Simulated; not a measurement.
# Ti2Ge2Dy2, PBE: a self-consistent calculation at fixed positions

Program: an electronic-structure code (development build), plane waves with its own PAW datasets. The cell is strained, with displaced atoms. It was generated, and needn't be a real material.

## Input

Lengths are in Å, energies in eV and positions fractional. Keys for the starting density, mixing and convergence are left out.

```yaml
crystal:
  lattice:
    - [4.040777, -0.00263, 0.002471]
    - [-0.00263, 4.051573, -0.010494]
    - [0.004658, -0.019786, 7.631311]
  atoms:
    - { symbol: Ti, position: [0.726794, 0.290417, 0.001807] }
    - { symbol: Ti, position: [0.253824, 0.771467, 0.998048] }
    - { symbol: Ge, position: [0.282021, 0.276106, 0.257208] }
    - { symbol: Ge, position: [0.722782, 0.779523, 0.738229] }
    - { symbol: Dy, position: [0.218709, 0.247659, 0.684675] }
    - { symbol: Dy, position: [0.750384, 0.758435, 0.348413] }
kpoints:
  mp_grid: { grid: [5, 5, 3], shift: [0.0, 0.0, 0.0] }
magnetization:
  spin_polarized: false
scf:
  occupations: { method: fermi_dirac }
  lower_state_search: "off"
hamiltonian:
  pseudopotentials: { kind: paw }
  xc: pbe
basis:
  ecutwfc: 420
```

## Result

- Free energy: -34796.2300 eV per cell, -5799.3717 eV per atom (its zero depends on the PAW datasets)
- Energy extrapolated to zero smearing: -34795.4361 eV per cell
- Valence electrons: 92
- k-points at the start of the run: 38
- Spin: not polarised

Electrons near each atom are the smooth valence density's integral over a sphere (radii in Å: Ti 1.40, Ge 1.40, Dy 1.40). The spheres may overlap, only waves up to 11 Å⁻¹ are summed, and the values aren't ionic charges.

| Atom | Electrons |
|---|---|
| Ti 1 | 10.89 |
| Ti 2 | 10.87 |
| Ge 3 | 13.10 |
| Ge 4 | 13.15 |
| Dy 5 | 17.97 |
| Dy 6 | 17.92 |

Long-wave Fourier components of the smooth valence density, as its integral over the cell times exp(-iG·r), in electrons:

| h k l | d, Å | Re | Im |
|---|---|---|---|
| 0 0 1 | 7.631 | 2.48 | 1.86 |
| 0 1 0 | 4.051 | 0.21 | 0.14 |
| 1 0 0 | 4.041 | -2.75 | 0.26 |
| 0 0 2 | 3.816 | -19.6 | 2.52 |
| 0 1 -1 | 3.586 | -4.95 | -6.02 |
| 1 0 1 | 3.573 | 1.28 | -0.21 |
| 0 1 1 | 3.571 | 1.81 | 0.67 |
| 1 0 -1 | 3.569 | -5.88 | -5.93 |
| 1 -1 0 | 2.863 | 29.2 | 2.30 |
| 1 1 0 | 2.859 | -28.6 | -0.20 |
| 0 1 -2 | 2.785 | 16.8 | 4.38 |
| 1 0 2 | 2.776 | -16.6 | 2.41 |
| 1 0 -2 | 2.772 | 17.9 | 5.58 |
| 0 1 2 | 2.771 | -19.3 | 4.58 |

This state isn't known to be the ground state.
